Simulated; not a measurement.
# Sb3CuHf2, a composed functional: a self-consistent calculation at fixed positions

Program: an electronic-structure code (development build), plane waves with its own PAW datasets. The cell is strained, with displaced atoms. It was generated, and needn't be a real material.

## Input

Lengths are in Å, energies in eV and positions fractional. Keys for the starting density, mixing and convergence are left out.

```yaml
crystal:
  lattice:
    - [3.996208, -0.008583, -0.008087]
    - [-0.008583, 4.001459, -0.000212]
    - [-0.017724, -0.000464, 8.764832]
  atoms:
    - { symbol: Sb, position: [0.486235, 0.529957, 0.002144] }
    - { symbol: Cu, position: [0.984419, 0.975297, 0.985475] }
    - { symbol: Hf, position: [0.038541, 0.541412, 0.729826] }
    - { symbol: Hf, position: [0.533378, 0.943089, 0.264137] }
    - { symbol: Sb, position: [0.029168, 0.518299, 0.394225] }
    - { symbol: Sb, position: [0.477673, 0.969538, 0.638183] }
kpoints:
  mp_grid: { grid: [5, 5, 2], shift: [0.5, 0.5, 0.5] }
magnetization:
  spin_polarized: false
scf:
  occupations: { method: fermi_dirac, width: 0.1317 }
  lower_state_search: "off"
hamiltonian:
  pseudopotentials: { kind: paw }
  xc:
    exchange: { pbe: { weight: 1.0, kappa: 0.985, mu: 0.2295 } }
    correlation: pbesol
basis:
  ecutwfc: 420
```

## Result

- Free energy: -57664.6536 eV per cell, -9610.7756 eV per atom (its zero depends on the PAW datasets)
- Energy extrapolated to zero smearing: -57664.5609 eV per cell
- Valence electrons: 116
- k-points at the start of the run: 25
- Spin: not polarised

Electrons near each atom are the smooth valence density's integral over a sphere (radii in Å: Sb 1.40, Cu 1.40, Hf 1.40). The spheres may overlap, only waves up to 11 Å⁻¹ are summed, and the values aren't ionic charges.

| Atom | Electrons |
|---|---|
| Sb 1 | 13.22 |
| Cu 2 | 18.42 |
| Hf 3 | 24.00 |
| Hf 4 | 23.84 |
| Sb 5 | 13.24 |
| Sb 6 | 13.33 |

Long-wave Fourier components of the smooth valence density, as its integral over the cell times exp(-iG·r), in electrons:

| h k l | d, Å | Re | Im |
|---|---|---|---|
| 0 0 1 | 8.765 | 6.93 | 3.43 |
| 0 0 2 | 4.382 | -12.5 | 0.96 |
| 0 1 0 | 4.001 | 4.51 | 20.2 |
| 1 0 0 | 3.996 | 5.10 | -3.54 |
| 1 0 -1 | 3.642 | -5.21 | -21.8 |
| 0 1 -1 | 3.640 | 6.83 | 22.0 |
| 0 1 1 | 3.640 | 8.55 | -20.1 |
| 1 0 1 | 3.631 | 11.7 | 28.4 |
| 1 0 -2 | 2.959 | 10.9 | -11.7 |
| 0 1 -2 | 2.955 | 1.82 | 0.69 |
| 0 1 2 | 2.955 | 2.57 | -13.6 |
| 1 0 2 | 2.947 | 7.70 | 13.6 |
| 0 0 3 | 2.922 | 44.5 | 0.66 |
| 1 -1 0 | 2.834 | -25.3 | 11.2 |

This state isn't known to be the ground state.
